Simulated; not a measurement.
# PdOClAg2, r2SCAN with spin-orbit coupling: a self-consistent calculation at fixed positions

Program: an electronic-structure code (development build), plane waves with its own PAW datasets. The cell is a crystal's, with a point defect. It was generated, and needn't be a real material.

## Input

Lengths are in Å, energies in eV and positions fractional. Keys for the starting density, mixing and convergence are left out.

```yaml
crystal:
  lattice:
    - [-0.13728, 3.213174, 0.020265]
    - [4.875486, -0.20789, 0.130953]
    - [2.226835, 1.469301, -5.100746]
  atoms:
    - { symbol: Pd, position: [0.999171, 0.978598, 0.00859], spin: 1, spin_axis: [0.38685, 0.25525, -0.88611] }
    - { symbol: O, position: [0.328767, 0.835995, 0.314239] }
    - { symbol: Cl, position: [0.658613, 0.139533, 0.72691] }
    - { symbol: Ag, position: [0.350594, 0.344407, 0.300528] }
    - { symbol: Ag, position: [0.690503, 0.694975, 0.714038] }
kpoints:
  mp_grid: { grid: [6, 4, 4], shift: [0.5, 0.0, 0.5] }
magnetization:
  noncollinear: true
  spin_orbit: true
scf:
  occupations: { method: fermi_dirac }
hamiltonian:
  pseudopotentials: { kind: paw_fr }
  xc: r2scan
basis:
  ecutwfc: 500
```

## Result

- Free energy: -23819.3765 eV per cell, -4763.8753 eV per atom (its zero depends on the PAW datasets)
- Energy extrapolated to zero smearing: -23819.3507 eV per cell
- Valence electrons: 69
- k-points at the start of the run: 96
- Spin: spinor wavefunctions
- Total spin moment of the cell: about (0.3, 0.2, -0.6) μB

Electrons near each atom are the smooth valence density's integral over a sphere (radii in Å: Pd 1.40, O 0.95, Cl 1.28, Ag 1.40). The spheres may overlap, only waves up to 11 Å⁻¹ are summed, and the values aren't ionic charges. The spin moments are the program's own, under a smooth weight round each atom that overlaps its neighbours', so an atom can show some of a neighbour's spin and they needn't add up to the total.

| Atom | Electrons | Spin moment (x, y, z), μB |
|---|---|---|
| Pd 1 | 17.58 | 0.14, 0.10, -0.33 |
| O 2 | 5.51 | 0.07, 0.05, -0.16 |
| Cl 3 | 6.76 | 0.04, 0.03, -0.10 |
| Ag 4 | 17.89 | 0.01, 0.00, -0.01 |
| Ag 5 | 18.10 | 0.01, 0.00, -0.01 |

Long-wave Fourier components of the smooth valence density, as its integral over the cell times exp(-iG·r), in electrons:

| h k l | d, Å | Re | Im |
|---|---|---|---|
| 0 0 1 | 5.170 | 3.62 | -0.10 |
| 0 1 0 | 4.492 | 6.44 | 4.39 |
| 0 1 1 | 4.305 | -1.66 | 4.41 |
| 1 0 0 | 3.075 | -4.50 | 0.65 |
| 1 0 1 | 3.047 | -11.6 | 3.87 |
| 0 1 -1 | 2.887 | 28.0 | -0.96 |
| 1 -1 0 | 2.787 | 27.5 | -1.34 |
| 0 1 2 | 2.740 | 23.7 | -3.18 |
| 0 0 2 | 2.585 | -14.3 | 2.90 |
| 1 1 1 | 2.575 | 23.8 | -5.46 |
| 1 -1 1 | 2.471 | 4.60 | -0.35 |
| 1 -1 -1 | 2.435 | 6.90 | -2.02 |
| 0 2 1 | 2.428 | 34.4 | -3.52 |
| 1 0 -1 | 2.366 | 35.0 | -0.54 |

This state isn't known to be the ground state.
